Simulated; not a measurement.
# Th4, PBE: a self-consistent calculation at fixed positions

Program: an electronic-structure code (development build), plane waves with its own PAW datasets. The cell is strained, with displaced atoms. It was generated, and needn't be a real material.

## Input

Lengths are in Å, energies in eV and positions fractional. Keys for the starting density, mixing and convergence are left out.

```yaml
crystal:
  lattice:
    - [-2.487656, 2.619761, 5.133653]
    - [2.50213, -2.579532, 5.120776]
    - [2.678502, 2.783255, 0.013676]
  atoms:
    - { symbol: Th, position: [0.990297, 0.010938, 0.022066] }
    - { symbol: Th, position: [0.994979, 0.494278, 0.498636] }
    - { symbol: Th, position: [0.477628, 0.022996, 0.511533] }
    - { symbol: Th, position: [0.544952, 0.452646, 0.981887] }
kpoints:
  mp_grid: { grid: [3, 3, 5], shift: [0.0, 0.0, 0.5] }
magnetization:
  spin_polarized: false
scf:
  occupations: { method: fermi_dirac }
  lower_state_search: "off"
hamiltonian:
  pseudopotentials: { kind: paw }
  xc: pbe
basis:
  ecutwfc: 420
```

## Result

- Free energy: -52933.9913 eV per cell, -13233.4978 eV per atom (its zero depends on the PAW datasets)
- Energy extrapolated to zero smearing: -52933.8735 eV per cell
- Valence electrons: 48
- k-points at the start of the run: 23
- Spin: not polarised

Electrons near each atom are the smooth valence density's integral over a sphere (radii in Å: Th 1.40). The spheres may overlap, only waves up to 11 Å⁻¹ are summed, and the values aren't ionic charges.

| Atom | Electrons |
|---|---|
| Th 1 | 8.59 |
| Th 2 | 8.57 |
| Th 3 | 8.57 |
| Th 4 | 8.61 |

Long-wave Fourier components of the smooth valence density, as its integral over the cell times exp(-iG·r), in electrons:

| h k l | d, Å | Re | Im |
|---|---|---|---|
| 1 0 0 | 5.902 | 0.41 | 2.05 |
| 0 1 0 | 5.884 | 0.27 | -4.80 |
| 1 1 0 | 5.127 | 0.03 | -0.46 |
| 0 0 1 | 3.860 | -0.05 | 0.23 |
| 1 -1 0 | 3.600 | -0.71 | -3.62 |
| 1 0 1 | 3.286 | 0.05 | 0.59 |
| 0 1 -1 | 3.270 | 0.09 | -0.09 |
| 0 1 1 | 3.186 | 0.38 | -1.50 |
| 1 0 -1 | 3.177 | 0.16 | 3.33 |
| 1 1 1 | 3.094 | 15.9 | -0.07 |
| 2 1 0 | 3.092 | 0.13 | 1.37 |
| 1 2 0 | 3.084 | 0.22 | -0.51 |
| 1 1 -1 | 3.073 | 15.7 | 0.63 |
| 2 0 0 | 2.951 | 13.6 | -0.25 |

This state isn't known to be the ground state.
